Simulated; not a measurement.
# LaAu, a composed functional: a self-consistent calculation at fixed positions

Program: an electronic-structure code (development build), plane waves with its own PAW datasets. The cell is a known structure type with other elements put in, at an estimated volume. It was generated, and needn't be a real material.

## Input

Lengths are in Å, energies in eV and positions fractional. Keys for the starting density, mixing and convergence are left out.

```yaml
crystal:
  lattice:
    - [3.730063, 0.0, 0.0]
    - [0.0, 3.730063, 0.0]
    - [0.0, 0.0, 3.730063]
  atoms:
    - { symbol: La, position: [0.5, 0.5, 0.5] }
    - { symbol: Au, position: [0.0, 0.0, 0.0] }
kpoints:
  mp_grid: { grid: [3, 3, 3], shift: [0, 0, 0] }
magnetization:
  spin_polarized: false
scf:
  occupations: { method: methfessel_paxton, width: 0.0828 }
hamiltonian:
  pseudopotentials: { kind: paw }
  xc:
    exchange: pbe
    correlation: pbe
    exx: [{ coeff: 0.317, omega: 0.411 }, { coeff: 0.086 }]
basis:
  ecutwfc: 420
```

## Result

The hybrid ran on the mesh above. Its free energy and density were then corrected to a 5×5×5 mesh, by adding the change that a PBE run showed between the two meshes.

- Free energy: -19408.8935 eV per cell, -9704.4467 eV per atom (its zero depends on the PAW datasets)
- Valence electrons: 30
- k-points at the start of the run: 4
- Spin: not polarised

Electrons near each atom are the smooth valence density's integral over a sphere (radii in Å: La 1.40, Au 1.40). The spheres may overlap, only waves up to 11 Å⁻¹ are summed, and the values aren't ionic charges.

| Atom | Electrons |
|---|---|
| La 1 | 8.17 |
| Au 2 | 17.93 |

Long-wave Fourier components of the smooth valence density, as the integral over the cell of the density times exp(-iG·r), in electrons:

| h k l | d, Å | Re | Im |
|---|---|---|---|
| 0 0 1 | 3.730 | 8.44 | 0.00 |
| 0 1 0 | 3.730 | 8.44 | 0.00 |
| 1 0 0 | 3.730 | 8.44 | 0.00 |
| 0 1 1 | 2.638 | 13.4 | 0.00 |
| 0 1 -1 | 2.638 | 13.4 | 0.00 |
| 1 0 1 | 2.638 | 13.4 | 0.00 |
| 1 0 -1 | 2.638 | 13.4 | 0.00 |
| 1 1 0 | 2.638 | 13.4 | 0.00 |
| 1 -1 0 | 2.638 | 13.4 | 0.00 |
| 1 1 1 | 2.154 | 5.93 | 0.00 |
| 1 1 -1 | 2.154 | 5.93 | 0.00 |
| 1 -1 1 | 2.154 | 5.93 | 0.00 |
| 1 -1 -1 | 2.154 | 5.93 | 0.00 |
| 0 0 2 | 1.865 | 7.18 | 0.00 |

A later search on this cell and these settings reached a state 11 meV per atom lower, so the state above isn't the ground state.
